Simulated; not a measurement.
# BCPH2, PBE: a self-consistent calculation at fixed positions

Program: an electronic-structure code (development build), plane waves with its own PAW datasets. The system is an isolated atom, molecule or cluster in a periodic box.

## Input

Lengths are in Å, energies in eV and positions fractional. Keys for the starting density, mixing and convergence are left out.

```yaml
crystal:
  lattice:
    - [10.691157, 0.0, 0.0]
    - [0.0, 12.316847, 0.0]
    - [0.0, 0.0, 12.119581]
  atoms:
    - { symbol: B, position: [0.540249117, 0.378988137, 0.56028869], spin: 2.0 }
    - { symbol: C, position: [0.487430512, 0.4599274, 0.475086455] }
    - { symbol: P, position: [0.495024736, 0.588747911, 0.505713859] }
    - { symbol: H, position: [0.45405116, 0.432600507, 0.39384165] }
    - { symbol: H, position: [0.54594884, 0.621011863, 0.60615835] }
kpoints:
  mp_grid: { grid: [1, 1, 1], shift: [0.0, 0.0, 0.0] }
magnetization:
  spin_polarized: true
scf:
  occupations: { method: methfessel_paxton, width: 0.0659 }
hamiltonian:
  pseudopotentials: { kind: paw }
  xc: pbe
basis:
  ecutwfc: 420
```

## Result

- Free energy: -1188.6018 eV per cell, -237.7204 eV per atom (its zero depends on the PAW datasets)
- Energy extrapolated to zero smearing: -1188.6018 eV per cell
- Valence electrons: 14
- k-points at the start of the run: 1
- Spin: collinear, with every site's spin moment under 0.01 μB

Electrons near each atom are the smooth valence density's integral over a sphere (radii in Å: B 1.15, C 1.06, P 1.39, H 0.66). The spheres may overlap, only waves up to 11 Å⁻¹ are summed, and the values aren't ionic charges.

| Atom | Electrons |
|---|---|
| B 1 | 2.53 |
| C 2 | 4.38 |
| P 3 | 5.09 |
| H 4 | 0.83 |
| H 5 | 0.76 |

Long-wave Fourier components of the smooth valence density, as its integral over the cell times exp(-iG·r), in electrons:

| h k l | d, Å | Re | Im |
|---|---|---|---|
| 0 1 0 | 12.317 | -11.3 | -0.30 |
| 0 0 1 | 12.120 | -12.6 | 0.72 |
| 1 0 0 | 10.691 | -12.9 | 0.33 |
| 0 1 1 | 8.639 | 10.3 | -0.05 |
| 0 1 -1 | 8.639 | 10.2 | 0.42 |
| 1 1 0 | 8.074 | 10.8 | 0.17 |
| 1 -1 0 | 8.074 | 10.2 | -0.31 |
| 1 0 1 | 8.018 | 11.0 | -0.82 |
| 1 0 -1 | 8.018 | 12.3 | 0.38 |
| 1 1 1 | 6.719 | -9.30 | 0.22 |
| 1 1 -1 | 6.719 | -10.3 | -0.46 |
| 1 -1 1 | 6.719 | -8.75 | 0.15 |
| 1 -1 -1 | 6.719 | -9.73 | 0.15 |
| 0 2 0 | 6.158 | 5.39 | 0.47 |

This state isn't known to be the ground state.
